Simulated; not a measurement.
# Cl6Br2SbI3, a composed functional: a self-consistent calculation at fixed positions

Program: an electronic-structure code (development build), plane waves with its own PAW datasets. The cell is a known structure type with other elements put in, at an estimated volume, with no exact symmetry. It was generated, and needn't be a real material.

## Input

Lengths are in Å, energies in eV and positions fractional. Keys for the starting density, mixing and convergence are left out.

```yaml
crystal:
  lattice:
    - [6.85682406, -0.00509429, 6.616e-05]
    - [1.0652204, 6.85557986, -0.01127873]
    - [0.90954594, 0.11104933, 7.33019972]
  atoms:
    - { symbol: Cl, position: [0.720009, 0.68689, 0.444116] }
    - { symbol: Cl, position: [0.281196, 0.313758, 0.552378] }
    - { symbol: Cl, position: [0.84126, 0.226832, 0.493923] }
    - { symbol: Cl, position: [0.156138, 0.771781, 0.502701] }
    - { symbol: Br, position: [0.493982, 0.24024, 0.908819] }
    - { symbol: Br, position: [0.51796, 0.753928, 0.090802] }
    - { symbol: Sb, position: [0.008402, 0.503705, 0.502192] }
    - { symbol: I, position: [0.656023, 0.233911, 0.156519] }
    - { symbol: I, position: [0.338277, 0.769843, 0.82619] }
    - { symbol: I, position: [0.985721, 0.99461, 0.00421] }
    - { symbol: Cl, position: [0.104623, 0.48246, 0.206972] }
    - { symbol: Cl, position: [0.902214, 0.525444, 0.79818] }
kpoints:
  mp_grid: { grid: [3, 3, 3], shift: [0.5, 0.5, 0.0] }
magnetization:
  spin_polarized: false
scf:
  occupations: { method: fermi_dirac, width: 0.0613 }
  lower_state_search: "off"
hamiltonian:
  pseudopotentials: { kind: paw }
  xc: { exchange: { rpbe: 0.4, pbe: 0.6 }, correlation: pbe }
basis:
  ecutwfc: 420
```

## Result

- Free energy: -41096.3014 eV per cell, -3424.6918 eV per atom (its zero depends on the PAW datasets)
- Energy extrapolated to zero smearing: -41096.3014 eV per cell
- Valence electrons: 122
- k-points at the start of the run: 14
- Spin: not polarised

Electrons near each atom are the smooth valence density's integral over a sphere (radii in Å: Cl 1.28, Br 1.40, Sb 1.40, I 1.40). The spheres may overlap, only waves up to 11 Å⁻¹ are summed, and the values aren't ionic charges.

| Atom | Electrons |
|---|---|
| Cl 1 | 6.32 |
| Cl 2 | 6.37 |
| Cl 3 | 6.26 |
| Cl 4 | 6.33 |
| Br 5 | 6.26 |
| Br 6 | 6.10 |
| Sb 7 | 13.86 |
| I 8 | 15.20 |
| I 9 | 15.06 |
| I 10 | 15.07 |
| Cl 11 | 6.36 |
| Cl 12 | 6.34 |

Long-wave Fourier components of the smooth valence density, as its integral over the cell times exp(-iG·r), in electrons:

| h k l | d, Å | Re | Im |
|---|---|---|---|
| 0 0 1 | 7.330 | 6.91 | 0.31 |
| 0 1 0 | 6.856 | -9.28 | 1.11 |
| 1 0 0 | 6.728 | 14.4 | 0.70 |
| 1 0 1 | 5.281 | 1.96 | 2.89 |
| 1 1 0 | 5.208 | 13.1 | 3.35 |
| 0 1 1 | 5.041 | 10.7 | -0.88 |
| 0 1 -1 | 4.973 | 42.9 | -0.94 |
| 1 0 -1 | 4.685 | -32.1 | 3.22 |
| 1 -1 0 | 4.478 | -26.0 | 0.36 |
| 1 1 1 | 4.469 | 41.4 | 1.53 |
| 1 1 -1 | 4.053 | 16.8 | 1.29 |
| 1 -1 1 | 3.947 | 9.23 | -2.12 |
| 1 -1 -1 | 3.706 | 7.46 | 0.95 |
| 0 0 2 | 3.665 | 21.8 | -1.51 |

This state isn't known to be the ground state.
